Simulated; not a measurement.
# La, r2SCAN: a self-consistent calculation at fixed positions

Program: an electronic-structure code (development build), plane waves with its own PAW datasets. The cell matches entry 1534925 of the Crystallography Open Database, at 1.018 times its volume per atom.

## Input

Lengths are in Å, energies in eV and positions fractional. Keys for the starting density, mixing and convergence are left out.

```yaml
crystal:
  lattice:
    - [0.0, 2.67582664, 2.67582664]
    - [2.67582664, 0.0, 2.67582664]
    - [2.67582664, 2.67582664, 0.0]
  atoms:
    - { symbol: La, position: [0.0, 0.0, 0.0] }
kpoints:
  mp_grid: { grid: [6, 6, 6], shift: [0.0, 0.0, 0.0] }
magnetization:
  spin_polarized: false
scf:
  occupations: { method: fermi_dirac, width: 0.0419 }
  lower_state_search: "off"
hamiltonian:
  pseudopotentials: { kind: paw }
  xc: r2scan
basis:
  ecutwfc: 500
```

## Result

- Free energy: -6264.6788 eV per cell, -6264.6788 eV per atom (its zero depends on the PAW datasets)
- Energy extrapolated to zero smearing: -6264.6745 eV per cell
- Valence electrons: 11
- k-points at the start of the run: 16
- Spin: not polarised

Electrons near each atom are the smooth valence density's integral over a sphere (radii in Å: La 1.40). The spheres may overlap, only waves up to 11 Å⁻¹ are summed, and the values aren't ionic charges.

| Atom | Electrons |
|---|---|
| La 1 | 8.23 |

Long-wave Fourier components of the smooth valence density, as its integral over the cell times exp(-iG·r), in electrons:

| h k l | d, Å | Re | Im |
|---|---|---|---|
| 0 0 1 | 3.090 | 4.11 | 0.00 |
| 0 1 0 | 3.090 | 4.11 | 0.00 |
| 1 0 0 | 3.090 | 4.11 | 0.00 |
| 1 1 1 | 3.090 | 4.11 | 0.00 |
| 0 1 1 | 2.676 | 3.17 | 0.00 |
| 1 0 1 | 2.676 | 3.17 | 0.00 |
| 1 1 0 | 2.676 | 3.17 | 0.00 |
| 0 1 -1 | 1.892 | 1.14 | 0.00 |
| 1 0 -1 | 1.892 | 1.14 | 0.00 |
| 1 1 2 | 1.892 | 1.14 | 0.00 |
| 1 2 1 | 1.892 | 1.14 | 0.00 |
| 1 -1 0 | 1.892 | 1.14 | 0.00 |
| 2 1 1 | 1.892 | 1.14 | 0.00 |
| 0 1 2 | 1.614 | 0.33 | 0.00 |

This state isn't known to be the ground state.
